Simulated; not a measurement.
# CdTlSe2, LDA: a self-consistent calculation at fixed positions

Program: an electronic-structure code (development build), plane waves with its own PAW datasets. The cell is a known structure type with other elements put in, then strained and with its atoms displaced. It was generated, and needn't be a real material.

## Input

Lengths are in Å, energies in eV and positions fractional. Keys for the starting density, mixing and convergence are left out.

```yaml
crystal:
  lattice:
    - [1.939628, 3.323979, -0.029516]
    - [-1.883716, 3.291698, -0.014888]
    - [-0.027329, -0.047897, 7.204623]
  atoms:
    - { symbol: Cd, position: [0.964298, 0.044404, 0.991402] }
    - { symbol: Tl, position: [0.007745, 0.047568, 0.478781] }
    - { symbol: Se, position: [0.379635, 0.308885, 0.257822] }
    - { symbol: Se, position: [0.628298, 0.643886, 0.761415] }
kpoints:
  mp_grid: { grid: [5, 6, 3], shift: [0.5, 0.5, 0.5] }
magnetization:
  spin_polarized: false
scf:
  occupations: { method: fermi_dirac }
  lower_state_search: "off"
hamiltonian:
  pseudopotentials: { kind: paw }
  xc: lda
basis:
  ecutwfc: 420
```

## Result

- Free energy: -30031.7676 eV per cell, -7507.9419 eV per atom (its zero depends on the PAW datasets)
- Energy extrapolated to zero smearing: -30031.7449 eV per cell
- Valence electrons: 65
- k-points at the start of the run: 45
- Spin: not polarised

Electrons near each atom are the smooth valence density's integral over a sphere (radii in Å: Cd 1.40, Tl 1.40, Se 1.40). The spheres may overlap, only waves up to 11 Å⁻¹ are summed, and the values aren't ionic charges.

| Atom | Electrons |
|---|---|
| Cd 1 | 18.71 |
| Tl 2 | 11.38 |
| Se 3 | 15.10 |
| Se 4 | 15.03 |

Long-wave Fourier components of the smooth valence density, as its integral over the cell times exp(-iG·r), in electrons:

| h k l | d, Å | Re | Im |
|---|---|---|---|
| 0 0 1 | 7.204 | 7.42 | -0.50 |
| 0 0 2 | 3.602 | -1.36 | 6.69 |
| 1 0 0 | 3.334 | 5.13 | 3.22 |
| 1 1 0 | 3.307 | 15.5 | -4.07 |
| 0 1 0 | 3.286 | 9.62 | -7.81 |
| 1 0 -1 | 3.041 | 21.8 | 4.10 |
| 1 1 -1 | 3.021 | -13.6 | -2.15 |
| 1 0 1 | 3.011 | -9.46 | 4.47 |
| 1 1 1 | 2.991 | 27.5 | 2.76 |
| 0 1 -1 | 2.990 | 24.7 | 2.38 |
| 0 1 1 | 2.989 | -12.6 | -3.54 |
| 1 0 -2 | 2.463 | 30.2 | 0.99 |
| 1 1 -2 | 2.452 | 20.1 | -3.93 |
| 1 0 2 | 2.431 | 28.8 | 2.99 |

This state isn't known to be the ground state.
